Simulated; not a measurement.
# Pd2Cl4, PBE: a self-consistent calculation at fixed positions

Program: an electronic-structure code (development build), plane waves with its own PAW datasets. The cell is a known structure type with other elements put in, at an estimated volume. It was generated, and needn't be a real material.

## Input

Lengths are in Å, energies in eV and positions fractional. Keys for the starting density, mixing and convergence are left out.

```yaml
crystal:
  lattice:
    - [6.05283306, 0.0, 0.0]
    - [0.0, 6.05283306, 0.0]
    - [0.0, 0.0, 3.97883996]
  atoms:
    - { symbol: Pd, position: [0.0, 0.0, 0.0], spin: 2.0 }
    - { symbol: Pd, position: [0.5, 0.5, 0.5], spin: -2.0 }
    - { symbol: Cl, position: [0.304, 0.304, 0.0] }
    - { symbol: Cl, position: [0.696, 0.696, 0.0] }
    - { symbol: Cl, position: [0.804, 0.196, 0.5] }
    - { symbol: Cl, position: [0.196, 0.804, 0.5] }
kpoints:
  mp_grid: { grid: [3, 3, 5], shift: [0.5, 0.5, 0.0] }
magnetization:
  spin_polarized: true
scf:
  occupations: { method: gaussian, width: 0.0278 }
hamiltonian:
  pseudopotentials: { kind: paw }
  xc: pbe
basis:
  ecutwfc: 420
```

## Result

- Free energy: -18265.6881 eV per cell, -3044.2813 eV per atom (its zero depends on the PAW datasets)
- Energy extrapolated to zero smearing: -18265.6873 eV per cell
- Valence electrons: 64
- k-points at the start of the run: 12
- Spin: collinear
- Total spin moment of the cell: about 0.0 μB

Electrons near each atom are the smooth valence density's integral over a sphere (radii in Å: Pd 1.40, Cl 1.28). The spheres may overlap, only waves up to 11 Å⁻¹ are summed, and the values aren't ionic charges. The spin moments are the program's own, from other spheres that don't overlap.

| Atom | Electrons | Spin moment, μB |
|---|---|---|
| Pd 1 | 16.91 | 0.11 |
| Pd 2 | 16.91 | -0.11 |
| Cl 3 | 6.11 | 0.00 |
| Cl 4 | 6.11 | 0.00 |
| Cl 5 | 6.11 | 0.00 |
| Cl 6 | 6.11 | 0.00 |

Long-wave Fourier components of the smooth valence density, as its integral over the cell times exp(-iG·r), in electrons:

| h k l | d, Å | Re | Im |
|---|---|---|---|
| 1 1 0 | 4.280 | 30.4 | 0.00 |
| 1 -1 0 | 4.280 | 30.4 | 0.00 |
| 0 1 1 | 3.325 | 19.6 | 0.00 |
| 0 1 -1 | 3.325 | 19.6 | 0.00 |
| 1 0 1 | 3.325 | 19.6 | 0.00 |
| 1 0 -1 | 3.325 | 19.6 | 0.00 |
| 0 2 0 | 3.026 | 12.5 | 0.00 |
| 2 0 0 | 3.026 | 12.5 | 0.00 |
| 1 1 1 | 2.914 | -11.8 | 0.00 |
| 1 1 -1 | 2.914 | -11.8 | 0.00 |
| 1 -1 1 | 2.914 | 11.8 | 0.00 |
| 1 -1 -1 | 2.914 | 11.8 | 0.00 |
| 1 2 0 | 2.707 | 6.97 | 0.00 |
| 1 -2 0 | 2.707 | -6.97 | 0.00 |

This state isn't known to be the ground state.
